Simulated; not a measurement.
# HgO2Rb2, a composed functional: a self-consistent calculation at fixed positions

Program: an electronic-structure code (development build), plane waves with its own PAW datasets. The cell matches entry 1540109 of the Crystallography Open Database, at 0.986 times its volume per atom.

## Input

Lengths are in Å, energies in eV and positions fractional. Keys for the starting density, mixing and convergence are left out.

```yaml
crystal:
  lattice:
    - [0.0, 4.11987, 0.0]
    - [4.11987, 0.0, 0.0]
    - [2.059935, 2.059935, -7.086594]
  atoms:
    - { symbol: Hg, position: [0.0, 0.0, 0.0] }
    - { symbol: O, position: [0.1387, 0.1387, 0.7226] }
    - { symbol: O, position: [0.8613, 0.8613, 0.2774] }
    - { symbol: Rb, position: [0.333, 0.333, 0.334] }
    - { symbol: Rb, position: [0.667, 0.667, 0.666] }
kpoints:
  mp_grid: { grid: [5, 5, 3], shift: [0.5, 0.5, 0.0] }
magnetization:
  spin_polarized: false
scf:
  occupations: { method: fermi_dirac }
  lower_state_search: "off"
hamiltonian:
  pseudopotentials: { kind: paw }
  xc:
    exchange: { pbe: { weight: 1.0, kappa: 0.507, mu: 0.206 } }
    correlation: lyp
basis:
  ecutwfc: 420
```

## Result

- Free energy: -21399.8675 eV per cell, -4279.9735 eV per atom (its zero depends on the PAW datasets)
- Energy extrapolated to zero smearing: -21399.8674 eV per cell
- Valence electrons: 50
- k-points at the start of the run: 24
- Spin: not polarised

Electrons near each atom are the smooth valence density's integral over a sphere (radii in Å: Hg 1.40, O 0.95, Rb 1.40). The spheres may overlap, only waves up to 11 Å⁻¹ are summed, and the values aren't ionic charges.

| Atom | Electrons |
|---|---|
| Hg 1 | 18.87 |
| O 2 | 5.58 |
| O 3 | 5.58 |
| Rb 4 | 7.47 |
| Rb 5 | 7.47 |

Long-wave Fourier components of the smooth valence density, as its integral over the cell times exp(-iG·r), in electrons:

| h k l | d, Å | Re | Im |
|---|---|---|---|
| 0 0 1 | 7.087 | 8.42 | 0.00 |
| 0 1 0 | 3.956 | 16.2 | 0.00 |
| 0 1 1 | 3.956 | 16.2 | 0.00 |
| 1 0 0 | 3.956 | 16.2 | 0.00 |
| 1 0 1 | 3.956 | 16.2 | 0.00 |
| 0 0 2 | 3.543 | -0.57 | 0.00 |
| 0 1 2 | 3.105 | 13.5 | 0.00 |
| 0 1 -1 | 3.105 | 13.5 | 0.00 |
| 1 0 2 | 3.105 | 13.5 | 0.00 |
| 1 0 -1 | 3.105 | 13.5 | 0.00 |
| 1 1 1 | 2.913 | 28.9 | 0.00 |
| 1 -1 0 | 2.913 | 28.9 | 0.00 |
| 1 1 0 | 2.694 | 6.18 | 0.00 |
| 1 1 2 | 2.694 | 6.18 | 0.00 |

This state isn't known to be the ground state.
